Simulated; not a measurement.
# Ni10As4, a composed functional +U: a self-consistent calculation at fixed positions

Program: an electronic-structure code (development build), plane waves with its own PAW datasets. The cell is a known structure type with other elements put in, at an estimated volume. It was generated, and needn't be a real material.

## Input

Lengths are in Å, energies in eV and positions fractional. Keys for the starting density, mixing and convergence are left out.

```yaml
crystal:
  lattice:
    - [0.0, 0.0, 5.254725]
    - [5.719813, 0.0, 0.0]
    - [2.859906, 5.539424, -2.627363]
  atoms:
    - { symbol: Ni, position: [0.409, 0.926, 0.818] }
    - { symbol: Ni, position: [0.591, 0.074, 0.182] }
    - { symbol: Ni, position: [0.091, 0.744, 0.182] }
    - { symbol: Ni, position: [0.909, 0.256, 0.818] }
    - { symbol: Ni, position: [0.514, 0.736, 0.528] }
    - { symbol: Ni, position: [0.986, 0.264, 0.472] }
    - { symbol: Ni, position: [0.486, 0.264, 0.472] }
    - { symbol: Ni, position: [0.014, 0.736, 0.528] }
    - { symbol: Ni, position: [0.25, 0.5, 0.0] }
    - { symbol: Ni, position: [0.75, 0.5, 0.0] }
    - { symbol: As, position: [0.118, 0.12, 0.236] }
    - { symbol: As, position: [0.882, 0.88, 0.764] }
    - { symbol: As, position: [0.382, 0.356, 0.764] }
    - { symbol: As, position: [0.618, 0.644, 0.236] }
kpoints:
  mp_grid: { grid: [4, 4, 3], shift: [0.5, 0.5, 0.5] }
magnetization:
  spin_polarized: false
scf:
  occupations: { method: fermi_dirac }
  lower_state_search: "off"
hamiltonian:
  pseudopotentials: { kind: paw }
  xc: { exchange: { b88: 0.9, pbe: 0.1 }, correlation: pbe }
  hubbard:
    projectors: all-electron-ortho-atomic
    sites: [{ species: Ni, l: d, u_eff: 6.84 }]
basis:
  ecutwfc: 420
```

## Result

- Free energy: -77907.2904 eV per cell, -5564.8065 eV per atom (its zero depends on the PAW datasets)
- Energy extrapolated to zero smearing: -77907.1588 eV per cell
- Valence electrons: 240
- k-points at the start of the run: 24
- Spin: not polarised

Electrons near each atom are the smooth valence density's integral over a sphere (radii in Å: Ni 1.38, As 1.40). The spheres may overlap, only waves up to 11 Å⁻¹ are summed, and the values aren't ionic charges.

| Atom | Electrons |
|---|---|
| Ni 1 | 17.97 |
| Ni 2 | 17.97 |
| Ni 3 | 17.97 |
| Ni 4 | 17.97 |
| Ni 5 | 18.04 |
| Ni 6 | 18.04 |
| Ni 7 | 18.04 |
| Ni 8 | 18.04 |
| Ni 9 | 18.29 |
| Ni 10 | 18.29 |
| As 11 | 14.46 |
| As 12 | 14.46 |
| As 13 | 14.46 |
| As 14 | 14.46 |

Eigenvalues of the Hubbard occupation matrices (for one spin):

- Ni 1 3d: 0.88 0.89 0.92 0.93 0.95
- Ni 2 3d: 0.88 0.89 0.92 0.93 0.95
- Ni 3 3d: 0.88 0.89 0.92 0.93 0.95
- Ni 4 3d: 0.88 0.89 0.92 0.93 0.95
- Ni 5 3d: 0.87 0.91 0.92 0.92 0.94
- Ni 6 3d: 0.87 0.91 0.91 0.92 0.94
- Ni 7 3d: 0.87 0.91 0.92 0.92 0.94
- Ni 8 3d: 0.87 0.91 0.91 0.92 0.94
- Ni 9 3d: 0.87 0.89 0.92 0.93 0.95
- Ni 10 3d: 0.87 0.89 0.92 0.93 0.95

Long-wave Fourier components of the smooth valence density, as the integral over the cell of the density times exp(-iG·r), in electrons:

| h k l | d, Å | Re | Im |
|---|---|---|---|
| 0 0 1 | 5.539 | -0.03 | 0.00 |
| 0 1 1 | 5.082 | -7.52 | 0.00 |
| 0 1 0 | 5.082 | -7.52 | 0.00 |
| 1 -1 0 | 3.172 | -3.04 | 0.00 |
| 1 -1 -2 | 3.172 | 3.03 | 0.00 |
| 1 1 1 | 3.172 | 3.03 | 0.00 |
| 1 1 -1 | 3.172 | -3.04 | 0.00 |
| 0 1 2 | 3.103 | -19.2 | 0.00 |
| 0 1 -1 | 3.103 | -19.2 | 0.00 |
| 0 2 1 | 2.860 | 16.5 | 0.00 |
| 0 0 2 | 2.770 | 4.06 | 0.00 |
| 2 0 -1 | 2.627 | 10.9 | 0.00 |
| 0 2 2 | 2.541 | -37.4 | 0.00 |
| 0 2 0 | 2.541 | -37.4 | 0.00 |

This state isn't known to be the ground state. Spin polarisation was switched off, and a magnetic state may lie much lower.
